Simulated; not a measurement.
# Ni4Nb4P8, PBE: a self-consistent calculation at fixed positions

Program: an electronic-structure code (development build), plane waves with its own PAW datasets. The cell is strained, with displaced atoms. It was generated, and needn't be a real material.

## Input

Lengths are in Å, energies in eV and positions fractional. Keys for the starting density, mixing and convergence are left out.

```yaml
crystal:
  lattice:
    - [5.271137, -0.112588, 0.121211]
    - [-0.069611, 3.285001, -0.008975]
    - [0.272239, -0.032601, 12.095416]
  atoms:
    - { symbol: Ni, position: [0.032663, 0.249203, 0.414642] }
    - { symbol: Ni, position: [0.425798, 0.730669, 0.915541] }
    - { symbol: Ni, position: [0.484172, 0.272836, 0.090807] }
    - { symbol: Ni, position: [0.012109, 0.741285, 0.577826] }
    - { symbol: Nb, position: [0.065454, 0.185458, 0.154522] }
    - { symbol: Nb, position: [0.42246, 0.762445, 0.674293] }
    - { symbol: Nb, position: [0.478759, 0.324762, 0.328617] }
    - { symbol: Nb, position: [0.014215, 0.678681, 0.848048] }
    - { symbol: P, position: [0.205773, 0.29778, 0.965117] }
    - { symbol: P, position: [0.312882, 0.744742, 0.467887] }
    - { symbol: P, position: [0.727794, 0.267652, 0.537585] }
    - { symbol: P, position: [0.813328, 0.79172, 0.035612] }
    - { symbol: P, position: [0.17816, 0.271683, 0.656876] }
    - { symbol: P, position: [0.36126, 0.797184, 0.211396] }
    - { symbol: P, position: [0.615848, 0.257072, 0.809264] }
    - { symbol: P, position: [0.840725, 0.766873, 0.298121] }
kpoints:
  mp_grid: { grid: [4, 6, 2], shift: [0.5, 0.5, 0.5] }
magnetization:
  spin_polarized: false
scf:
  occupations: { method: fermi_dirac }
  lower_state_search: "off"
hamiltonian:
  pseudopotentials: { kind: paw }
  xc: pbe
basis:
  ecutwfc: 420
```

## Result

- Free energy: -47614.1978 eV per cell, -2975.8874 eV per atom (its zero depends on the PAW datasets)
- Energy extrapolated to zero smearing: -47614.0905 eV per cell
- Valence electrons: 164
- k-points at the start of the run: 24
- Spin: not polarised

Electrons near each atom are the smooth valence density's integral over a sphere (radii in Å: Ni 1.38, Nb 1.40, P 1.39). The spheres may overlap, only waves up to 11 Å⁻¹ are summed, and the values aren't ionic charges.

| Atom | Electrons |
|---|---|
| Ni 1 | 18.32 |
| Ni 2 | 18.79 |
| Ni 3 | 18.41 |
| Ni 4 | 18.95 |
| Nb 5 | 12.09 |
| Nb 6 | 12.28 |
| Nb 7 | 12.10 |
| Nb 8 | 11.77 |
| P 9 | 6.16 |
| P 10 | 5.38 |
| P 11 | 4.86 |
| P 12 | 4.87 |
| P 13 | 6.10 |
| P 14 | 5.73 |
| P 15 | 4.88 |
| P 16 | 4.91 |

Long-wave Fourier components of the smooth valence density, as its integral over the cell times exp(-iG·r), in electrons:

| h k l | d, Å | Re | Im |
|---|---|---|---|
| 0 0 1 | 12.086 | 0.79 | -1.95 |
| 0 0 2 | 6.043 | 15.5 | -0.25 |
| 1 0 0 | 5.263 | 0.82 | -25.4 |
| 1 0 1 | 4.908 | -29.8 | -1.42 |
| 1 0 -1 | 4.748 | -35.3 | -4.53 |
| 1 0 2 | 4.061 | 8.06 | -0.91 |
| 0 0 3 | 4.029 | -2.36 | 3.39 |
| 1 0 -2 | 3.883 | 7.76 | -2.93 |
| 0 1 0 | 3.283 | -7.56 | 0.62 |
| 1 0 3 | 3.272 | -17.0 | 1.57 |
| 0 1 -1 | 3.171 | 41.1 | 3.09 |
| 0 1 1 | 3.165 | -43.1 | -3.24 |
| 1 0 -3 | 3.131 | -22.9 | -4.12 |
| 0 0 4 | 3.022 | -38.9 | -0.03 |

This state isn't known to be the ground state.
